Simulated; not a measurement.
# Tb2GaLi, r2SCAN +U: a self-consistent calculation at fixed positions

Program: an electronic-structure code (development build), plane waves with its own PAW datasets. The cell is a known structure type with other elements put in, at an estimated volume. It was generated, and needn't be a real material.

## Input

Lengths are in Å, energies in eV and positions fractional. Keys for the starting density, mixing and convergence are left out.

```yaml
crystal:
  lattice:
    - [3.64405746, 0.0, 0.0]
    - [-1.82202822, 3.15584662, 0.0]
    - [-1.82202822, 1.05194854, 6.03566872]
  atoms:
    - { symbol: Tb, position: [0.2417, 0.7583, 0.7251], spin: 6.0 }
    - { symbol: Tb, position: [0.7583, 0.2417, 0.2749], spin: 6.0 }
    - { symbol: Ga, position: [0.5, 0.5, 0.5] }
    - { symbol: Li, position: [0.0, 0.0, 0.0] }
kpoints:
  mp_grid: { grid: [6, 6, 3], shift: [0.5, 0.5, 0.5] }
magnetization:
  spin_polarized: true
scf:
  occupations: { method: fermi_dirac, width: 0.0137 }
hamiltonian:
  pseudopotentials: { kind: paw }
  xc: r2scan
  hubbard:
    projectors: all-electron-ortho-atomic
    sites: [{ species: Tb, l: f, u_eff: 2.99 }]
basis:
  ecutwfc: 500
```

## Result

- Free energy: -23904.8330 eV per cell, -5976.2083 eV per atom (its zero depends on the PAW datasets)
- Energy extrapolated to zero smearing: -23904.8320 eV per cell
- Valence electrons: 54
- k-points at the start of the run: 33
- Spin: collinear
- Total spin moment of the cell: about 14.9 μB

Electrons near each atom are the smooth valence density's integral over a sphere (radii in Å: Tb 1.40, Ga 1.40, Li 1.40). The spheres may overlap, only waves up to 11 Å⁻¹ are summed, and the values aren't ionic charges. The spin moments are the program's own, from other spheres that don't overlap.

| Atom | Electrons | Spin moment, μB |
|---|---|---|
| Tb 1 | 17.21 | 6.29 |
| Tb 2 | 17.21 | 6.29 |
| Ga 3 | 13.04 | 0.11 |
| Li 4 | 3.07 | 0.40 |

Long-wave Fourier components of the smooth valence density, as its integral over the cell times exp(-iG·r), in electrons:

| h k l | d, Å | Re | Im |
|---|---|---|---|
| 0 0 1 | 6.036 | -14.4 | 0.00 |
| 0 1 0 | 3.109 | -6.27 | 0.00 |
| 1 -1 -1 | 3.109 | -6.25 | 0.00 |
| 1 0 0 | 3.109 | -6.27 | 0.00 |
| 0 0 2 | 3.018 | -11.0 | 0.00 |
| 0 1 1 | 2.980 | -11.8 | 0.00 |
| 1 0 -1 | 2.980 | -11.8 | 0.00 |
| 1 -1 0 | 2.980 | -11.8 | 0.00 |
| 0 1 -1 | 2.589 | 29.7 | 0.00 |
| 1 0 1 | 2.589 | 29.7 | 0.00 |
| 1 -1 -2 | 2.589 | 29.7 | 0.00 |
| 0 1 2 | 2.379 | -1.47 | 0.00 |
| 1 0 -2 | 2.379 | -1.47 | 0.00 |
| 1 -1 1 | 2.379 | -1.45 | 0.00 |

This state isn't known to be the ground state. An open f shell has many self-consistent states, and a run often ends in a higher one.
